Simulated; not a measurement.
# LuNaF2, r2SCAN: a self-consistent calculation at fixed positions

Program: an electronic-structure code (development build), plane waves with its own PAW datasets. The cell is a known structure type with other elements put in, then strained and with its atoms displaced. It was generated, and needn't be a real material.

## Input

Lengths are in Å, energies in eV and positions fractional. Keys for the starting density, mixing and convergence are left out.

```yaml
crystal:
  lattice:
    - [3.638165, 0.01298, -0.003807]
    - [-1.807842, 3.115413, -0.012215]
    - [-0.013968, -2.10899, 6.215061]
  atoms:
    - { symbol: Lu, position: [0.498018, 0.985644, 0.499327] }
    - { symbol: Na, position: [0.000999, 0.022176, 0.016633] }
    - { symbol: F, position: [0.231245, 0.444232, 0.709443] }
    - { symbol: F, position: [0.779448, 0.536078, 0.279093] }
kpoints:
  mp_grid: { grid: [6, 6, 3], shift: [0.5, 0.0, 0.5] }
magnetization:
  spin_polarized: false
scf:
  occupations: { method: methfessel_paxton, width: 0.0118 }
  lower_state_search: "off"
hamiltonian:
  pseudopotentials: { kind: paw }
  xc: r2scan
basis:
  ecutwfc: 500
```

## Result

- Free energy: -17854.7389 eV per cell, -4463.6847 eV per atom (its zero depends on the PAW datasets)
- Energy extrapolated to zero smearing: -17854.7389 eV per cell
- Valence electrons: 48
- k-points at the start of the run: 54
- Spin: not polarised

Electrons near each atom are the smooth valence density's integral over a sphere (radii in Å: Lu 1.40, Na 1.40, F 0.96). The spheres may overlap, only waves up to 11 Å⁻¹ are summed, and the values aren't ionic charges.

| Atom | Electrons |
|---|---|
| Lu 1 | 22.76 |
| Na 2 | 8.24 |
| F 3 | 6.71 |
| F 4 | 6.71 |

Long-wave Fourier components of the smooth valence density, as its integral over the cell times exp(-iG·r), in electrons:

| h k l | d, Å | Re | Im |
|---|---|---|---|
| 0 0 1 | 6.205 | -17.1 | -1.05 |
| 1 0 0 | 3.106 | -9.02 | -0.33 |
| 0 0 2 | 3.103 | 14.0 | -1.98 |
| 1 -1 0 | 3.089 | -9.14 | 2.10 |
| 0 1 -1 | 3.083 | -11.3 | -1.73 |
| 1 0 -1 | 2.992 | 12.9 | 1.56 |
| 1 -1 1 | 2.972 | 12.8 | -0.42 |
| 0 1 0 | 2.952 | 13.0 | -0.04 |
| 0 1 -2 | 2.603 | 31.8 | 1.61 |
| 1 0 1 | 2.603 | 31.3 | -0.40 |
| 1 -1 -1 | 2.596 | 31.0 | -1.05 |
| 1 0 -2 | 2.414 | -6.46 | 0.87 |
| 1 -1 2 | 2.401 | -6.12 | 0.52 |
| 0 1 1 | 2.382 | -4.37 | -2.39 |

This state isn't known to be the ground state.
